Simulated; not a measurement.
# Au2Si2Ce, r2SCAN: a self-consistent calculation at fixed positions

Program: an electronic-structure code (development build), plane waves with its own PAW datasets. The cell matches entry 1510380 of the Crystallography Open Database, at 0.963 times its volume per atom.

## Input

Lengths are in Å, energies in eV and positions fractional. Keys for the starting density, mixing and convergence are left out.

```yaml
crystal:
  lattice:
    - [-2.12350236, 2.12350236, 5.04228733]
    - [2.12350236, -2.12350236, 5.04228733]
    - [2.12350236, 2.12350236, -5.04228733]
  atoms:
    - { symbol: Au, position: [0.75, 0.25, 0.5] }
    - { symbol: Au, position: [0.25, 0.75, 0.5] }
    - { symbol: Si, position: [0.3877, 0.3877, 0.0] }
    - { symbol: Si, position: [0.6123, 0.6123, 0.0] }
    - { symbol: Ce, position: [0.0, 0.0, 0.0] }
kpoints:
  mp_grid: { grid: [5, 5, 6], shift: [0.0, 0.0, 0.5] }
magnetization:
  spin_polarized: false
scf:
  occupations: { method: fermi_dirac }
  lower_state_search: standard
hamiltonian:
  pseudopotentials: { kind: paw }
  xc: r2scan
basis:
  ecutwfc: 500
```

## Result

- Free energy: -34197.8694 eV per cell, -6839.5739 eV per atom (its zero depends on the PAW datasets)
- Energy extrapolated to zero smearing: -34197.7779 eV per cell
- Valence electrons: 58
- k-points at the start of the run: 45
- Spin: not polarised

Electrons near each atom are the smooth valence density's integral over a sphere (radii in Å: Au 1.40, Si 1.40, Ce 1.40). The spheres may overlap, only waves up to 11 Å⁻¹ are summed, and the values aren't ionic charges.

| Atom | Electrons |
|---|---|
| Au 1 | 18.13 |
| Au 2 | 18.13 |
| Si 3 | 3.72 |
| Si 4 | 3.72 |
| Ce 5 | 9.30 |

Long-wave Fourier components of the smooth valence density, as its integral over the cell times exp(-iG·r), in electrons:

| h k l | d, Å | Re | Im |
|---|---|---|---|
| 1 1 -1 | 5.042 | -22.5 | 0.00 |
| 0 1 0 | 3.914 | 3.63 | 0.00 |
| 0 1 -1 | 3.914 | 3.63 | 0.00 |
| 1 0 0 | 3.914 | 3.63 | 0.00 |
| 1 0 -1 | 3.914 | 3.63 | 0.00 |
| 0 0 1 | 3.003 | -16.9 | 0.00 |
| 1 -1 0 | 3.003 | -16.9 | 0.00 |
| 1 2 -2 | 2.636 | 4.14 | 0.00 |
| 1 2 -1 | 2.636 | 4.14 | 0.00 |
| 2 1 -2 | 2.636 | 4.14 | 0.00 |
| 2 1 -1 | 2.636 | 4.14 | 0.00 |
| 0 2 -1 | 2.580 | 23.7 | 0.00 |
| 1 1 0 | 2.580 | 23.7 | 0.00 |
| 1 1 -2 | 2.580 | 23.7 | 0.00 |

This state isn't known to be the ground state.
